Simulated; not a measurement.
# Sr2As3AuCu8, PBE: a self-consistent calculation at fixed positions

Program: an electronic-structure code (development build), plane waves with its own PAW datasets. The cell is a crystal's, with a point defect. It was generated, and needn't be a real material.

## Input

Lengths are in Å, energies in eV and positions fractional. Keys for the starting density, mixing and convergence are left out.

```yaml
crystal:
  lattice:
    - [6.293108, 3.598056, -0.074111]
    - [-2.095427, 3.594114, -0.006992]
    - [-0.063557, -2.447787, 7.874069]
  atoms:
    - { symbol: Sr, position: [0.010542, 0.971654, 0.993968] }
    - { symbol: Sr, position: [0.488995, 0.478236, 0.991174] }
    - { symbol: As, position: [0.126814, 0.370056, 0.717352] }
    - { symbol: As, position: [0.599362, 0.860154, 0.734488] }
    - { symbol: Au, position: [0.385001, 0.142174, 0.251087] }
    - { symbol: As, position: [0.866491, 0.666175, 0.264957] }
    - { symbol: Cu, position: [0.054663, 0.214216, 0.432851] }
    - { symbol: Cu, position: [0.541843, 0.691814, 0.409702] }
    - { symbol: Cu, position: [0.433726, 0.314068, 0.574768] }
    - { symbol: Cu, position: [0.94262, 0.788171, 0.558425] }
    - { symbol: Cu, position: [0.209129, 0.603209, 0.315058] }
    - { symbol: Cu, position: [0.715233, 0.167039, 0.302821] }
    - { symbol: Cu, position: [0.283305, 0.85468, 0.694227] }
    - { symbol: Cu, position: [0.786999, 0.360453, 0.701803] }
kpoints:
  mp_grid: { grid: [3, 5, 3], shift: [0.5, 0.0, 0.0] }
magnetization:
  spin_polarized: false
scf:
  occupations: { method: fermi_dirac, width: 0.0169 }
  lower_state_search: "off"
hamiltonian:
  pseudopotentials: { kind: paw }
  xc: pbe
basis:
  ecutwfc: 420
```

## Result

- Free energy: -87809.9456 eV per cell, -6272.1390 eV per atom (its zero depends on the PAW datasets)
- Energy extrapolated to zero smearing: -87809.9429 eV per cell
- Valence electrons: 236
- k-points at the start of the run: 23
- Spin: not polarised

Electrons near each atom are the smooth valence density's integral over a sphere (radii in Å: Sr 1.40, As 1.40, Au 1.40, Cu 1.40). The spheres may overlap, only waves up to 11 Å⁻¹ are summed, and the values aren't ionic charges.

| Atom | Electrons |
|---|---|
| Sr 1 | 8.06 |
| Sr 2 | 8.12 |
| As 3 | 14.47 |
| As 4 | 14.35 |
| Au 5 | 18.20 |
| As 6 | 14.36 |
| Cu 7 | 18.86 |
| Cu 8 | 18.73 |
| Cu 9 | 18.71 |
| Cu 10 | 18.75 |
| Cu 11 | 18.79 |
| Cu 12 | 18.88 |
| Cu 13 | 18.95 |
| Cu 14 | 18.61 |

Long-wave Fourier components of the smooth valence density, as its integral over the cell times exp(-iG·r), in electrons:

| h k l | d, Å | Re | Im |
|---|---|---|---|
| 0 0 1 | 7.857 | -78.2 | -5.04 |
| 1 0 0 | 7.142 | -4.34 | -6.37 |
| 1 0 -1 | 5.803 | -5.85 | 0.60 |
| 1 0 1 | 4.884 | -1.81 | 5.81 |
| 0 1 -1 | 4.025 | 10.6 | 0.33 |
| 0 1 0 | 4.018 | -7.56 | -3.96 |
| 0 0 2 | 3.929 | -46.2 | 1.57 |
| 1 0 -2 | 3.722 | 14.1 | -2.65 |
| 1 -1 0 | 3.583 | -2.72 | -0.60 |
| 2 0 0 | 3.571 | 6.64 | 5.88 |
| 1 1 -1 | 3.561 | -21.2 | -4.73 |
| 2 0 -1 | 3.484 | -15.2 | -0.33 |
| 1 -1 1 | 3.455 | -2.35 | -10.9 |
| 1 1 0 | 3.426 | -0.35 | 3.83 |

This state isn't known to be the ground state.
